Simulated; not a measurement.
# PdCoO2, LDA +U: a self-consistent calculation at fixed positions

Program: an electronic-structure code (development build), plane waves with its own PAW datasets. The cell is strained, with displaced atoms. It was generated, and needn't be a real material.

## Input

Lengths are in Å, energies in eV and positions fractional. Keys for the starting density, mixing and convergence are left out.

```yaml
crystal:
  lattice:
    - [1.364892, 2.407398, 0.016024]
    - [-1.396018, 2.425369, -0.003468]
    - [0.051209, -1.595736, 5.909186]
  atoms:
    - { symbol: Pd, position: [0.972816, 0.007507, 0.990303], spin: 1, spin_axis: [1.0, 0.0, 0.0] }
    - { symbol: Co, position: [0.487112, 0.494413, 0.497082], spin: 3, spin_axis: [-0.5, 0.86602, 0.0] }
    - { symbol: O, position: [0.028711, 0.203682, 0.303865] }
    - { symbol: O, position: [0.810517, 0.994871, 0.660137] }
kpoints:
  mp_grid: { grid: [7, 7, 3], shift: [0.0, 0.0, 0.5] }
magnetization:
  noncollinear: true
  spin_orbit: false
scf:
  occupations: { method: methfessel_paxton, width: 0.0116 }
hamiltonian:
  pseudopotentials: { kind: paw }
  xc: lda
  hubbard:
    projectors: all-electron-ortho-atomic
    sites: [{ species: Co, l: d, u_eff: 6.05 }]
basis:
  ecutwfc: 420
```

## Result

- Free energy: -13011.6185 eV per cell, -3252.9046 eV per atom (its zero depends on the PAW datasets)
- Energy extrapolated to zero smearing: -13011.6185 eV per cell
- Valence electrons: 47
- k-points at the start of the run: 147
- Spin: spinor wavefunctions
- Total spin moment of the cell: about (-1.1, 1.9, 0.0) μB

Electrons near each atom are the smooth valence density's integral over a sphere (radii in Å: Pd 1.40, Co 1.39, O 0.95). The spheres may overlap, only waves up to 11 Å⁻¹ are summed, and the values aren't ionic charges. The spin moments are the program's own, under a smooth weight round each atom that overlaps its neighbours', so an atom can show some of a neighbour's spin and they needn't add up to the total.

| Atom | Electrons | Spin moment (x, y, z), μB |
|---|---|---|
| Pd 1 | 17.67 | 0.00, -0.01, 0.00 |
| Co 2 | 18.27 | -1.07, 1.85, 0.00 |
| O 3 | 5.77 | -0.10, 0.18, 0.00 |
| O 4 | 5.87 | -0.22, 0.38, 0.00 |

Eigenvalues of the Hubbard occupation matrices (spin and orbital together):

- Co 2 3d: 0.13 0.20 0.25 0.88 0.89 0.97 0.98 0.99 0.99 0.99

Long-wave Fourier components of the smooth valence density, as its integral over the cell times exp(-iG·r), in electrons:

| h k l | d, Å | Re | Im |
|---|---|---|---|
| 0 0 1 | 5.913 | -4.43 | 0.13 |
| 0 0 2 | 2.956 | 18.5 | 0.64 |
| 1 1 -1 | 2.392 | 3.90 | -1.82 |
| 0 1 0 | 2.385 | 3.04 | -4.22 |
| 1 0 0 | 2.367 | 3.09 | 3.43 |
| 1 1 0 | 2.334 | 21.2 | 2.17 |
| 0 1 -1 | 2.332 | 20.8 | -1.78 |
| 1 0 -1 | 2.294 | 20.9 | 2.25 |
| 1 1 -2 | 2.117 | 12.5 | 2.80 |
| 1 0 1 | 2.113 | 13.0 | -0.58 |
| 0 1 1 | 2.109 | 12.9 | 3.48 |
| 0 1 -2 | 2.003 | -6.18 | 3.14 |
| 1 1 1 | 2.002 | -7.99 | 0.11 |
| 0 0 3 | 1.971 | 3.26 | 2.77 |

A later search on this cell and these settings reached a state 50 meV per atom lower, so the state above isn't the ground state.
